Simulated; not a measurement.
# CrTe, r2SCAN: a self-consistent calculation at fixed positions

Program: an electronic-structure code (development build), plane waves with its own PAW datasets. The cell is a known structure type with other elements put in, then strained and with its atoms displaced. It was generated, and needn't be a real material.

## Input

Lengths are in Å, energies in eV and positions fractional. Keys for the starting density, mixing and convergence are left out.

```yaml
crystal:
  lattice:
    - [-0.042942, 2.8219, 2.743702]
    - [2.828897, -0.070681, 2.77144]
    - [2.713809, 2.73455, 0.044407]
  atoms:
    - { symbol: Cr, position: [0.975001, 0.088895, 0.978491] }
    - { symbol: Te, position: [0.255558, 0.204676, 0.267415] }
kpoints:
  mp_grid: { grid: [6, 6, 6], shift: [0.0, 0.0, 0.5] }
magnetization:
  spin_polarized: false
scf:
  occupations: { method: methfessel_paxton, width: 0.2163 }
  lower_state_search: "off"
hamiltonian:
  pseudopotentials: { kind: paw }
  xc: r2scan
basis:
  ecutwfc: 500
```

## Result

- Free energy: -10374.1850 eV per cell, -5187.0925 eV per atom (its zero depends on the PAW datasets)
- Energy extrapolated to zero smearing: -10374.1865 eV per cell
- Valence electrons: 30
- k-points at the start of the run: 108
- Spin: not polarised

Electrons near each atom are the smooth valence density's integral over a sphere (radii in Å: Cr 1.40, Te 1.40). The spheres may overlap, only waves up to 11 Å⁻¹ are summed, and the values aren't ionic charges.

| Atom | Electrons |
|---|---|
| Cr 1 | 14.03 |
| Te 2 | 14.71 |

Long-wave Fourier components of the smooth valence density, as the integral over the cell of the density times exp(-iG·r), in electrons:

| h k l | d, Å | Re | Im |
|---|---|---|---|
| 0 1 0 | 3.290 | 11.3 | -15.1 |
| 1 0 0 | 3.246 | 9.41 | -8.47 |
| 1 1 1 | 3.184 | 8.04 | 7.17 |
| 0 0 1 | 3.115 | 8.49 | -8.31 |
| 1 0 1 | 2.810 | -0.13 | 3.91 |
| 0 1 1 | 2.789 | -0.48 | -5.26 |
| 1 1 0 | 2.735 | -0.22 | -5.66 |
| 1 -1 0 | 2.038 | 11.1 | 2.57 |
| 1 2 1 | 1.979 | 9.93 | -2.44 |
| 2 1 1 | 1.967 | 12.2 | -0.09 |
| 0 1 -1 | 1.953 | 10.4 | -1.96 |
| 1 0 -1 | 1.927 | 12.0 | 0.56 |
| 1 1 2 | 1.926 | 11.8 | -0.65 |
| 0 2 1 | 1.718 | 0.91 | -0.42 |

This state isn't known to be the ground state. Spin polarisation was switched off, and a magnetic state may lie much lower.
